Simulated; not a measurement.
# Rh2Ge2Sm, PBE: a self-consistent calculation at fixed positions

Program: an electronic-structure code (development build), plane waves with its own PAW datasets. The cell is a crystal's, with a point defect. It was generated, and needn't be a real material.

## Input

Lengths are in Å, energies in eV and positions fractional. Keys for the starting density, mixing and convergence are left out.

```yaml
crystal:
  lattice:
    - [-0.108329, 4.081878, 0.019701]
    - [4.017794, -0.108329, 0.051539]
    - [1.889965, 1.962017, -5.044435]
  atoms:
    - { symbol: Rh, position: [0.751155, 0.242754, 0.514522], spin: 1.0 }
    - { symbol: Ge, position: [0.2435, 0.761266, 0.502111], spin: 0.0 }
    - { symbol: Rh, position: [0.387229, 0.386626, 0.240964], spin: 1.0 }
    - { symbol: Ge, position: [0.620367, 0.594927, 0.77769], spin: 0.0 }
    - { symbol: Sm, position: [0.98504, 0.96011, 0.028161], spin: 5.0 }
kpoints:
  mp_grid: { grid: [5, 5, 4], shift: [0.5, 0.0, 0.0] }
magnetization:
  spin_polarized: true
  magnetic_field: -3.63
scf:
  occupations: { method: cold, width: 0.1051 }
hamiltonian:
  pseudopotentials: { kind: paw }
  xc: pbe
basis:
  ecutwfc: 420
```

## Result

- Free energy: -29642.0041 eV per cell, -5928.4008 eV per atom (its zero depends on the PAW datasets)
- Energy extrapolated to zero smearing: -29642.0004 eV per cell
- Valence electrons: 78
- k-points at the start of the run: 51
- Spin: collinear
- Total spin moment of the cell: about -5.6 μB

Electrons near each atom are the smooth valence density's integral over a sphere (radii in Å: Rh 1.40, Ge 1.40, Sm 1.40). The spheres may overlap, only waves up to 11 Å⁻¹ are summed, and the values aren't ionic charges. The spin moments are the program's own, from other spheres that don't overlap.

| Atom | Electrons | Spin moment, μB |
|---|---|---|
| Rh 1 | 16.61 | 0.05 |
| Ge 2 | 13.37 | 0.00 |
| Rh 3 | 16.74 | 0.07 |
| Ge 4 | 13.55 | 0.00 |
| Sm 5 | 13.87 | -5.45 |

Long-wave Fourier components of the smooth valence density, as its integral over the cell times exp(-iG·r), in electrons:

| h k l | d, Å | Re | Im |
|---|---|---|---|
| 0 0 1 | 5.079 | -11.0 | -3.21 |
| 1 0 0 | 3.798 | -6.46 | 2.04 |
| 1 0 1 | 3.770 | -8.49 | 0.01 |
| 0 1 0 | 3.765 | -6.96 | -1.28 |
| 0 1 1 | 3.699 | -6.11 | 3.76 |
| 1 -1 0 | 2.940 | 8.37 | -3.43 |
| 1 1 1 | 2.786 | 7.89 | 1.77 |
| 0 1 -1 | 2.621 | 14.4 | 4.21 |
| 1 0 -1 | 2.619 | 18.2 | 1.40 |
| 1 0 2 | 2.591 | 19.5 | -2.62 |
| 1 -1 1 | 2.557 | 28.1 | -3.76 |
| 0 1 2 | 2.555 | 18.2 | -1.47 |
| 0 0 2 | 2.539 | 7.21 | -2.56 |
| 1 -1 -1 | 2.532 | 25.7 | 1.98 |

This state isn't known to be the ground state. An open f shell has many self-consistent states, and a run often ends in a higher one.
